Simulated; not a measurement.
# Mg15O16, r2SCAN: a self-consistent calculation at fixed positions

Program: an electronic-structure code (development build), plane waves with its own PAW datasets. The cell is a crystal's, with a point defect. It was generated, and needn't be a real material.

## Input

Lengths are in Å, energies in eV and positions fractional. Keys for the starting density, mixing and convergence are left out.

```yaml
crystal:
  lattice:
    - [-4.25647436, 4.25647436, 4.25647436]
    - [4.25647436, -4.25647436, 4.25647436]
    - [4.25647436, 4.25647436, -4.25647436]
  atoms:
    - { symbol: Mg, position: [0.0, 0.25, 0.75] }
    - { symbol: Mg, position: [0.0, 0.5, 0.5] }
    - { symbol: Mg, position: [0.0, 0.75, 0.25] }
    - { symbol: Mg, position: [0.25, 0.0, 0.75] }
    - { symbol: Mg, position: [0.25, 0.25, 0.5] }
    - { symbol: Mg, position: [0.25, 0.5, 0.25] }
    - { symbol: Mg, position: [0.25, 0.75, 0.0] }
    - { symbol: Mg, position: [0.5, 0.0, 0.5] }
    - { symbol: Mg, position: [0.5, 0.25, 0.25] }
    - { symbol: Mg, position: [0.5, 0.5, 0.0] }
    - { symbol: Mg, position: [0.5, 0.75, 0.75] }
    - { symbol: Mg, position: [0.75, 0.0, 0.25] }
    - { symbol: Mg, position: [0.75, 0.25, 0.0] }
    - { symbol: Mg, position: [0.75, 0.5, 0.75] }
    - { symbol: Mg, position: [0.75, 0.75, 0.5] }
    - { symbol: O, position: [0.5, 0.5, 0.5] }
    - { symbol: O, position: [0.5, 0.75, 0.25] }
    - { symbol: O, position: [0.5, 0.0, 0.0] }
    - { symbol: O, position: [0.5, 0.25, 0.75] }
    - { symbol: O, position: [0.75, 0.5, 0.25] }
    - { symbol: O, position: [0.754298672, 0.754298672, 0.0], spin: 0.3333 }
    - { symbol: O, position: [0.754298672, 0.0, 0.754298672], spin: 0.3333 }
    - { symbol: O, position: [0.75, 0.25, 0.5] }
    - { symbol: O, position: [0.0, 0.5, 0.0] }
    - { symbol: O, position: [0.0, 0.754298672, 0.754298672], spin: 0.3333 }
    - { symbol: O, position: [0.0, 0.0, 0.5] }
    - { symbol: O, position: [0.0, 0.245701328, 0.245701328], spin: 0.3333 }
    - { symbol: O, position: [0.25, 0.5, 0.75] }
    - { symbol: O, position: [0.25, 0.75, 0.5] }
    - { symbol: O, position: [0.245701328, 0.0, 0.245701328], spin: 0.3333 }
    - { symbol: O, position: [0.245701328, 0.245701328, 0.0], spin: 0.3333 }
kpoints:
  mp_grid: { grid: [3, 3, 3], shift: [0.0, 0.0, 0.0] }
magnetization:
  spin_polarized: true
scf:
  occupations: { method: fermi_dirac }
hamiltonian:
  pseudopotentials: { kind: paw }
  xc: r2scan
basis:
  ecutwfc: 500
```

## Result

- Free energy: -38036.6626 eV per cell, -1226.9891 eV per atom (its zero depends on the PAW datasets)
- Energy extrapolated to zero smearing: -38036.5262 eV per cell
- Valence electrons: 246
- k-points at the start of the run: 4
- Spin: collinear

Electrons near each atom are the smooth valence density's integral over a sphere (radii in Å: Mg 1.40, O 0.95). The spheres may overlap, only waves up to 11 Å⁻¹ are summed, and the values aren't ionic charges. The spin moments are the program's own, from other spheres that don't overlap.

| Atom | Electrons | Spin moment, μB |
|---|---|---|
| Mg 1 | 9.56 | 0.00 |
| Mg 2 | 9.53 | 0.00 |
| Mg 3 | 9.56 | 0.00 |
| Mg 4 | 9.56 | 0.00 |
| Mg 5 | 9.56 | 0.00 |
| Mg 6 | 9.56 | 0.00 |
| Mg 7 | 9.56 | 0.00 |
| Mg 8 | 9.53 | 0.00 |
| Mg 9 | 9.56 | 0.00 |
| Mg 10 | 9.53 | 0.00 |
| Mg 11 | 9.56 | 0.00 |
| Mg 12 | 9.56 | 0.00 |
| Mg 13 | 9.56 | 0.00 |
| Mg 14 | 9.56 | 0.00 |
| Mg 15 | 9.56 | 0.00 |
| O 16 | 5.80 | 0.01 |
| O 17 | 5.79 | 0.04 |
| O 18 | 5.80 | 0.01 |
| O 19 | 5.79 | 0.04 |
| O 20 | 5.79 | 0.04 |
| O 21 | 5.68 | 0.27 |
| O 22 | 5.68 | 0.27 |
| O 23 | 5.79 | 0.04 |
| O 24 | 5.80 | 0.01 |
| O 25 | 5.68 | 0.27 |
| O 26 | 5.80 | 0.01 |
| O 27 | 5.68 | 0.27 |
| O 28 | 5.79 | 0.04 |
| O 29 | 5.79 | 0.04 |
| O 30 | 5.68 | 0.27 |
| O 31 | 5.68 | 0.27 |

Long-wave Fourier components of the smooth valence density, as the integral over the cell of the density times exp(-iG·r), in electrons:

| h k l | d, Å | Re | Im |
|---|---|---|---|
| 0 0 1 | 6.020 | -8.14 | 0.00 |
| 0 1 0 | 6.020 | -8.14 | 0.00 |
| 0 1 -1 | 6.020 | -8.14 | 0.00 |
| 1 0 0 | 6.020 | -8.14 | 0.00 |
| 1 0 -1 | 6.020 | -8.14 | 0.00 |
| 1 -1 0 | 6.020 | -8.14 | 0.00 |
| 1 1 -1 | 4.256 | -8.14 | 0.00 |
| 1 -1 1 | 4.256 | -8.14 | 0.00 |
| 1 -1 -1 | 4.256 | -8.14 | 0.00 |
| 0 1 1 | 3.475 | -6.90 | 0.00 |
| 0 1 -2 | 3.475 | -6.90 | 0.00 |
| 1 0 1 | 3.475 | -6.90 | 0.00 |
| 1 0 -2 | 3.475 | -6.90 | 0.00 |
| 1 -2 0 | 3.475 | -6.90 | 0.00 |

This state isn't known to be the ground state.
